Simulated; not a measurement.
# Cd4Cu6I2, a composed functional: a self-consistent calculation at fixed positions

Program: an electronic-structure code (development build), plane waves with its own PAW datasets. The cell is a known structure type with other elements put in, at an estimated volume. It was generated, and needn't be a real material.

## Input

Lengths are in Å, energies in eV and positions fractional. Keys for the starting density, mixing and convergence are left out.

```yaml
crystal:
  lattice:
    - [3.97657528, 4.50289447, 0.0]
    - [3.97657528, -4.50289447, 0.0]
    - [1.23430659, 0.0, -7.14590072]
  atoms:
    - { symbol: Cd, position: [0.141, 0.859, 0.0] }
    - { symbol: Cd, position: [0.859, 0.141, 0.5] }
    - { symbol: Cd, position: [0.645, 0.355, 0.931] }
    - { symbol: Cd, position: [0.355, 0.645, 0.431] }
    - { symbol: Cu, position: [0.19, 0.104, 0.676] }
    - { symbol: Cu, position: [0.104, 0.19, 0.176] }
    - { symbol: Cu, position: [0.032, 0.452, 0.96] }
    - { symbol: Cu, position: [0.452, 0.032, 0.46] }
    - { symbol: Cu, position: [0.432, 0.344, 0.239] }
    - { symbol: Cu, position: [0.344, 0.432, 0.739] }
    - { symbol: I, position: [0.614, 0.866, 0.94] }
    - { symbol: I, position: [0.866, 0.614, 0.44] }
kpoints:
  mp_grid: { grid: [3, 3, 3], shift: [0.5, 0.5, 0.0] }
magnetization:
  spin_polarized: false
scf:
  occupations: { method: fermi_dirac }
  lower_state_search: "off"
hamiltonian:
  pseudopotentials: { kind: paw }
  xc:
    exchange: { pbe: { weight: 1.0, kappa: 1.056, mu: 0.2095 } }
    correlation: { pbe: { weight: 1.0, beta: 0.0836 } }
basis:
  ecutwfc: 420
```

## Result

- Free energy: -87690.6521 eV per cell, -7307.5543 eV per atom (its zero depends on the PAW datasets)
- Energy extrapolated to zero smearing: -87690.5633 eV per cell
- Valence electrons: 228
- k-points at the start of the run: 10
- Spin: not polarised

Electrons near each atom are the smooth valence density's integral over a sphere (radii in Å: Cd 1.40, Cu 1.40, I 1.40). The spheres may overlap, only waves up to 11 Å⁻¹ are summed, and the values aren't ionic charges.

| Atom | Electrons |
|---|---|
| Cd 1 | 18.83 |
| Cd 2 | 18.83 |
| Cd 3 | 18.90 |
| Cd 4 | 18.90 |
| Cu 5 | 18.67 |
| Cu 6 | 18.67 |
| Cu 7 | 18.66 |
| Cu 8 | 18.66 |
| Cu 9 | 18.66 |
| Cu 10 | 18.66 |
| I 11 | 15.08 |
| I 12 | 15.08 |

Long-wave Fourier components of the smooth valence density, as its integral over the cell times exp(-iG·r), in electrons:

| h k l | d, Å | Re | Im |
|---|---|---|---|
| 0 1 0 | 5.912 | -5.49 | -37.2 |
| 1 0 0 | 5.912 | -5.49 | -37.2 |
| 0 1 1 | 4.873 | -17.5 | -2.08 |
| 1 0 1 | 4.873 | 17.5 | 2.08 |
| 1 -1 0 | 4.503 | 12.8 | 0.00 |
| 0 1 -1 | 4.293 | -15.8 | -0.75 |
| 1 0 -1 | 4.293 | 15.8 | 0.75 |
| 1 1 0 | 3.918 | 2.31 | -5.49 |
| 1 -1 1 | 3.810 | -2.21 | -13.7 |
| 1 -1 -1 | 3.810 | 2.21 | -13.7 |
| 0 0 2 | 3.573 | 43.7 | 24.2 |
| 0 1 2 | 3.248 | -10.2 | 12.2 |
| 1 0 2 | 3.248 | -10.2 | 12.2 |
| 0 2 0 | 2.956 | 10.7 | 3.05 |

This state isn't known to be the ground state.
